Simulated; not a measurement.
# Bi4La2Au2, r2SCAN: a self-consistent calculation at fixed positions

Program: an electronic-structure code (development build), plane waves with its own PAW datasets. The cell is strained, with displaced atoms. It was generated, and needn't be a real material.

## Input

Lengths are in Å, energies in eV and positions fractional. Keys for the starting density, mixing and convergence are left out.

```yaml
crystal:
  lattice:
    - [4.637559, -0.018881, -0.021315]
    - [-0.018881, 4.593435, 0.056891]
    - [-0.04581, 0.122274, 9.612296]
  atoms:
    - { symbol: Bi, position: [0.259826, 0.249811, 0.831621] }
    - { symbol: Bi, position: [0.769027, 0.761842, 0.176867] }
    - { symbol: La, position: [0.752206, 0.756406, 0.763041] }
    - { symbol: La, position: [0.240936, 0.255992, 0.232471] }
    - { symbol: Bi, position: [0.743277, 0.249679, 0.481443] }
    - { symbol: Bi, position: [0.25242, 0.750365, 0.502678] }
    - { symbol: Au, position: [0.728378, 0.24993, 0.015029] }
    - { symbol: Au, position: [0.223259, 0.773386, 0.994331] }
kpoints:
  mp_grid: { grid: [4, 4, 2], shift: [0.5, 0.5, 0.5] }
magnetization:
  spin_polarized: false
scf:
  occupations: { method: fermi_dirac, width: 0.0174 }
  lower_state_search: "off"
hamiltonian:
  pseudopotentials: { kind: paw }
  xc: r2scan
basis:
  ecutwfc: 500
```

## Result

- Free energy: -88505.2707 eV per cell, -11063.1588 eV per atom (its zero depends on the PAW datasets)
- Energy extrapolated to zero smearing: -88505.2667 eV per cell
- Valence electrons: 120
- k-points at the start of the run: 16
- Spin: not polarised

Electrons near each atom are the smooth valence density's integral over a sphere (radii in Å: Bi 1.40, La 1.40, Au 1.40). The spheres may overlap, only waves up to 11 Å⁻¹ are summed, and the values aren't ionic charges.

| Atom | Electrons |
|---|---|
| Bi 1 | 13.06 |
| Bi 2 | 13.06 |
| La 3 | 8.23 |
| La 4 | 8.28 |
| Bi 5 | 12.93 |
| Bi 6 | 12.92 |
| Au 7 | 18.05 |
| Au 8 | 18.06 |

Long-wave Fourier components of the smooth valence density, as its integral over the cell times exp(-iG·r), in electrons:

| h k l | d, Å | Re | Im |
|---|---|---|---|
| 0 0 1 | 9.610 | 23.1 | -2.78 |
| 0 0 2 | 4.805 | 26.6 | 0.71 |
| 1 0 0 | 4.637 | 0.98 | -0.02 |
| 0 1 0 | 4.592 | 3.15 | -0.24 |
| 1 0 -1 | 4.192 | -8.08 | 1.03 |
| 0 1 1 | 4.184 | 5.35 | -1.00 |
| 1 0 1 | 4.162 | 10.8 | -2.23 |
| 0 1 -1 | 4.104 | -0.54 | -0.71 |
| 0 1 2 | 3.362 | 13.3 | -0.82 |
| 1 0 -2 | 3.352 | -14.4 | -0.22 |
| 1 0 2 | 3.321 | 12.8 | -2.08 |
| 0 1 -2 | 3.279 | -10.0 | -0.18 |
| 1 -1 0 | 3.276 | -15.6 | -6.26 |
| 1 1 0 | 3.250 | 16.3 | 4.54 |

This state isn't known to be the ground state.
